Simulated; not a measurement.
# H2Dy2C, r2SCAN +U: a self-consistent calculation at fixed positions

Program: an electronic-structure code (development build), plane waves with its own PAW datasets. The cell is a known structure type with other elements put in, then strained and with its atoms displaced. It was generated, and needn't be a real material.

## Input

Lengths are in Å, energies in eV and positions fractional. Keys for the starting density, mixing and convergence are left out.

```yaml
crystal:
  lattice:
    - [1.922113, 3.322471, -0.035089]
    - [-1.887701, 3.302603, -0.013988]
    - [-0.034618, -0.046484, 6.054313]
  atoms:
    - { symbol: H, position: [0.316983, 0.335847, 0.601306] }
    - { symbol: H, position: [0.651342, 0.681405, 0.392457] }
    - { symbol: Dy, position: [0.341077, 0.314613, 0.229738], spin: 5.0 }
    - { symbol: Dy, position: [0.665017, 0.673672, 0.774475], spin: -5.0 }
    - { symbol: C, position: [0.019025, 0.995116, 0.987402] }
kpoints:
  mp_grid: { grid: [5, 6, 3], shift: [0.5, 0.5, 0.0] }
magnetization:
  spin_polarized: true
scf:
  occupations: { method: fermi_dirac }
hamiltonian:
  pseudopotentials: { kind: paw }
  xc: r2scan
  hubbard:
    projectors: all-electron-ortho-atomic
    sites: [{ species: Dy, l: f, u_eff: 5.98 }]
basis:
  ecutwfc: 500
```

## Result

- Free energy: -21522.2359 eV per cell, -4304.4472 eV per atom (its zero depends on the PAW datasets)
- Energy extrapolated to zero smearing: -21522.2297 eV per cell
- Valence electrons: 46
- k-points at the start of the run: 45
- Spin: collinear
- Total spin moment of the cell: about 0.0 μB

Electrons near each atom are the smooth valence density's integral over a sphere (radii in Å: H 0.66, Dy 1.40, C 1.06). The spheres may overlap, only waves up to 11 Å⁻¹ are summed, and the values aren't ionic charges. The spin moments are the program's own, from other spheres that don't overlap.

| Atom | Electrons | Spin moment, μB |
|---|---|---|
| H 1 | 0.68 | 0.00 |
| H 2 | 0.68 | 0.00 |
| Dy 3 | 17.65 | 4.97 |
| Dy 4 | 17.68 | -4.98 |
| C 5 | 3.60 | 0.00 |

Long-wave Fourier components of the smooth valence density, as its integral over the cell times exp(-iG·r), in electrons:

| h k l | d, Å | Re | Im |
|---|---|---|---|
| 0 0 1 | 6.053 | 7.12 | 0.22 |
| 1 0 0 | 3.317 | -12.1 | -0.16 |
| 1 1 0 | 3.312 | -12.7 | -0.56 |
| 0 1 0 | 3.288 | -9.42 | -0.29 |
| 0 0 2 | 3.027 | -21.3 | 1.03 |
| 1 0 -1 | 2.930 | 21.1 | -0.62 |
| 1 1 -1 | 2.924 | -18.4 | -1.07 |
| 0 1 1 | 2.892 | -19.4 | -0.33 |
| 1 0 1 | 2.888 | -18.4 | 0.81 |
| 1 1 1 | 2.888 | 20.6 | 0.04 |
| 0 1 -1 | 2.886 | 22.4 | 0.91 |
| 1 0 -2 | 2.255 | 16.7 | -0.28 |
| 1 1 -2 | 2.251 | 6.00 | -0.10 |
| 0 1 2 | 2.229 | 3.42 | 0.31 |

This state isn't known to be the ground state. An open f shell has many self-consistent states, and a run often ends in a higher one.
